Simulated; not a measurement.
# Ag2InHo, r2SCAN: a self-consistent calculation at fixed positions

Program: an electronic-structure code (development build), plane waves with its own PAW datasets. The cell is a known structure type with other elements put in, at an estimated volume. It was generated, and needn't be a real material.

## Input

Lengths are in Å, energies in eV and positions fractional. Keys for the starting density, mixing and convergence are left out.

```yaml
crystal:
  lattice:
    - [0.0, 3.436912, 3.436912]
    - [3.436912, 0.0, 3.436912]
    - [3.436912, 3.436912, 0.0]
  atoms:
    - { symbol: Ag, position: [0.25, 0.25, 0.25] }
    - { symbol: Ag, position: [0.75, 0.75, 0.75] }
    - { symbol: In, position: [0.0, 0.0, 0.0] }
    - { symbol: Ho, position: [0.5, 0.5, 0.5] }
kpoints:
  mp_grid: { grid: [5, 5, 5], shift: [0.0, 0.0, 0.0] }
magnetization:
  spin_polarized: false
scf:
  occupations: { method: fermi_dirac }
  lower_state_search: "off"
hamiltonian:
  pseudopotentials: { kind: paw }
  xc: r2scan
basis:
  ecutwfc: 500
```

## Result

- Free energy: -32148.9288 eV per cell, -8037.2322 eV per atom (its zero depends on the PAW datasets)
- Energy extrapolated to zero smearing: -32148.7086 eV per cell
- Valence electrons: 72
- k-points at the start of the run: 10
- Spin: not polarised

Electrons near each atom are the smooth valence density's integral over a sphere (radii in Å: Ag 1.40, In 1.40, Ho 1.40). The spheres may overlap, only waves up to 11 Å⁻¹ are summed, and the values aren't ionic charges.

| Atom | Electrons |
|---|---|
| Ag 1 | 18.18 |
| Ag 2 | 18.18 |
| In 3 | 11.53 |
| Ho 4 | 18.98 |

Long-wave Fourier components of the smooth valence density, as its integral over the cell times exp(-iG·r), in electrons:

| h k l | d, Å | Re | Im |
|---|---|---|---|
| 0 0 1 | 3.969 | -6.57 | 0.00 |
| 0 1 0 | 3.969 | -6.57 | 0.00 |
| 1 0 0 | 3.969 | -6.57 | 0.00 |
| 1 1 1 | 3.969 | -6.57 | 0.00 |
| 0 1 1 | 3.437 | -4.46 | 0.00 |
| 1 0 1 | 3.437 | -4.46 | 0.00 |
| 1 1 0 | 3.437 | -4.46 | 0.00 |
| 0 1 -1 | 2.430 | 38.6 | 0.00 |
| 1 0 -1 | 2.430 | 38.6 | 0.00 |
| 1 1 2 | 2.430 | 38.6 | 0.00 |
| 1 2 1 | 2.430 | 38.6 | 0.00 |
| 1 -1 0 | 2.430 | 38.6 | 0.00 |
| 2 1 1 | 2.430 | 38.6 | 0.00 |
| 0 1 2 | 2.072 | -4.86 | 0.00 |

A later search on this cell and these settings reached a state 36 meV per atom lower, so the state above isn't the ground state.
